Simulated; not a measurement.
# O8Hg2S2, PBE: a self-consistent calculation at fixed positions

Program: an electronic-structure code (development build), plane waves with its own PAW datasets. The cell is strained, with displaced atoms. It was generated, and needn't be a real material.

## Input

Lengths are in Å, energies in eV and positions fractional. Keys for the starting density, mixing and convergence are left out.

```yaml
crystal:
  lattice:
    - [4.683105, 0.008061, 0.00167]
    - [0.008122, 4.764441, -0.021171]
    - [0.002297, -0.028899, 6.531453]
  atoms:
    - { symbol: O, position: [0.689288, 0.054472, 0.994842] }
    - { symbol: O, position: [0.299959, 0.552171, 0.503192] }
    - { symbol: O, position: [0.361304, 0.701153, 0.988367] }
    - { symbol: O, position: [0.636473, 0.198269, 0.500212] }
    - { symbol: O, position: [0.803647, 0.640428, 0.183895] }
    - { symbol: O, position: [0.819398, 0.652923, 0.810524] }
    - { symbol: O, position: [0.189325, 0.144709, 0.695936] }
    - { symbol: O, position: [0.192473, 0.149893, 0.301803] }
    - { symbol: Hg, position: [0.180909, 0.228727, 0.999593] }
    - { symbol: Hg, position: [0.826918, 0.742015, 0.483964] }
    - { symbol: S, position: [0.672461, 0.751234, 0.017164] }
    - { symbol: S, position: [0.323527, 0.254023, 0.500363] }
kpoints:
  mp_grid: { grid: [4, 4, 3], shift: [0.5, 0.0, 0.0] }
magnetization:
  spin_polarized: false
scf:
  occupations: { method: gaussian, width: 0.0227 }
  lower_state_search: "off"
hamiltonian:
  pseudopotentials: { kind: paw }
  xc: pbe
basis:
  ecutwfc: 420
```

## Result

- Free energy: -33959.8703 eV per cell, -2829.9892 eV per atom (its zero depends on the PAW datasets)
- Energy extrapolated to zero smearing: -33959.8703 eV per cell
- Valence electrons: 100
- k-points at the start of the run: 24
- Spin: not polarised

Electrons near each atom are the smooth valence density's integral over a sphere (radii in Å: O 0.95, Hg 1.40, S 1.32). The spheres may overlap, only waves up to 11 Å⁻¹ are summed, and the values aren't ionic charges.

| Atom | Electrons |
|---|---|
| O 1 | 5.98 |
| O 2 | 6.02 |
| O 3 | 5.91 |
| O 4 | 5.91 |
| O 5 | 6.16 |
| O 6 | 5.82 |
| O 7 | 5.93 |
| O 8 | 5.94 |
| Hg 9 | 18.63 |
| Hg 10 | 18.53 |
| S 11 | 10.45 |
| S 12 | 10.03 |

Long-wave Fourier components of the smooth valence density, as the integral over the cell of the density times exp(-iG·r), in electrons:

| h k l | d, Å | Re | Im |
|---|---|---|---|
| 0 0 1 | 6.531 | 0.79 | -1.34 |
| 0 1 0 | 4.764 | 1.32 | 0.06 |
| 1 0 0 | 4.683 | 7.95 | -0.62 |
| 0 1 -1 | 3.865 | 3.81 | -11.1 |
| 0 1 1 | 3.833 | 5.95 | -10.4 |
| 1 0 1 | 3.807 | 1.18 | -12.4 |
| 1 0 -1 | 3.804 | -2.51 | -11.8 |
| 1 1 0 | 3.345 | -32.8 | -1.17 |
| 1 -1 0 | 3.334 | 32.8 | -2.82 |
| 0 0 2 | 3.266 | 36.1 | 2.66 |
| 1 1 -1 | 2.985 | -1.86 | -18.6 |
| 1 -1 1 | 2.978 | -1.91 | 12.5 |
| 1 1 1 | 2.971 | -2.31 | -15.3 |
| 1 -1 -1 | 2.962 | -0.25 | 15.6 |

This state isn't known to be the ground state.
